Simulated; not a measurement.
# OsCl2, r2SCAN: a self-consistent calculation at fixed positions

Program: an electronic-structure code (development build), plane waves with its own PAW datasets. The cell is a known structure type with other elements put in, then strained and with its atoms displaced. It was generated, and needn't be a real material.

## Input

Lengths are in Å, energies in eV and positions fractional. Keys for the starting density, mixing and convergence are left out.

```yaml
crystal:
  lattice:
    - [-0.017074, -1.910862, 3.03644]
    - [1.029399, -1.613639, -3.05565]
    - [5.22829, 1.673632, 3.028109]
  atoms:
    - { symbol: Os, position: [0.99653, 0.020085, 0.009038] }
    - { symbol: Cl, position: [0.699527, 0.26098, 0.769774] }
    - { symbol: Cl, position: [0.204854, 0.747154, 0.265095] }
kpoints:
  mp_grid: { grid: [6, 6, 3], shift: [0.5, 0.0, 0.0] }
magnetization:
  spin_polarized: false
scf:
  occupations: { method: fermi_dirac }
  lower_state_search: "off"
hamiltonian:
  pseudopotentials: { kind: paw }
  xc: r2scan
basis:
  ecutwfc: 500
```

## Result

- Free energy: -13564.0756 eV per cell, -4521.3585 eV per atom (its zero depends on the PAW datasets)
- Energy extrapolated to zero smearing: -13564.0743 eV per cell
- Valence electrons: 30
- k-points at the start of the run: 54
- Spin: not polarised

Electrons near each atom are the smooth valence density's integral over a sphere (radii in Å: Os 1.40, Cl 1.28). The spheres may overlap, only waves up to 11 Å⁻¹ are summed, and the values aren't ionic charges.

| Atom | Electrons |
|---|---|
| Os 1 | 14.54 |
| Cl 2 | 6.24 |
| Cl 3 | 6.22 |

Long-wave Fourier components of the smooth valence density, as its integral over the cell times exp(-iG·r), in electrons:

| h k l | d, Å | Re | Im |
|---|---|---|---|
| 0 0 1 | 5.934 | 13.8 | -0.80 |
| 1 0 0 | 3.113 | 9.30 | 0.15 |
| 0 1 0 | 3.102 | 9.00 | -1.16 |
| 1 -1 1 | 3.044 | 9.48 | 0.91 |
| 0 1 -1 | 2.999 | 2.21 | -1.25 |
| 0 0 2 | 2.967 | 2.39 | 0.47 |
| 1 0 1 | 2.940 | 2.34 | -1.62 |
| 1 -1 0 | 2.930 | 2.49 | -0.85 |
| 1 0 -1 | 2.604 | 12.7 | 2.72 |
| 0 1 1 | 2.553 | 12.5 | -2.07 |
| 1 -1 2 | 2.531 | 12.5 | 0.80 |
| 0 1 -2 | 2.389 | 7.01 | -0.11 |
| 1 -1 -1 | 2.345 | 6.31 | 1.20 |
| 1 0 2 | 2.325 | 6.55 | -0.63 |

This state isn't known to be the ground state.
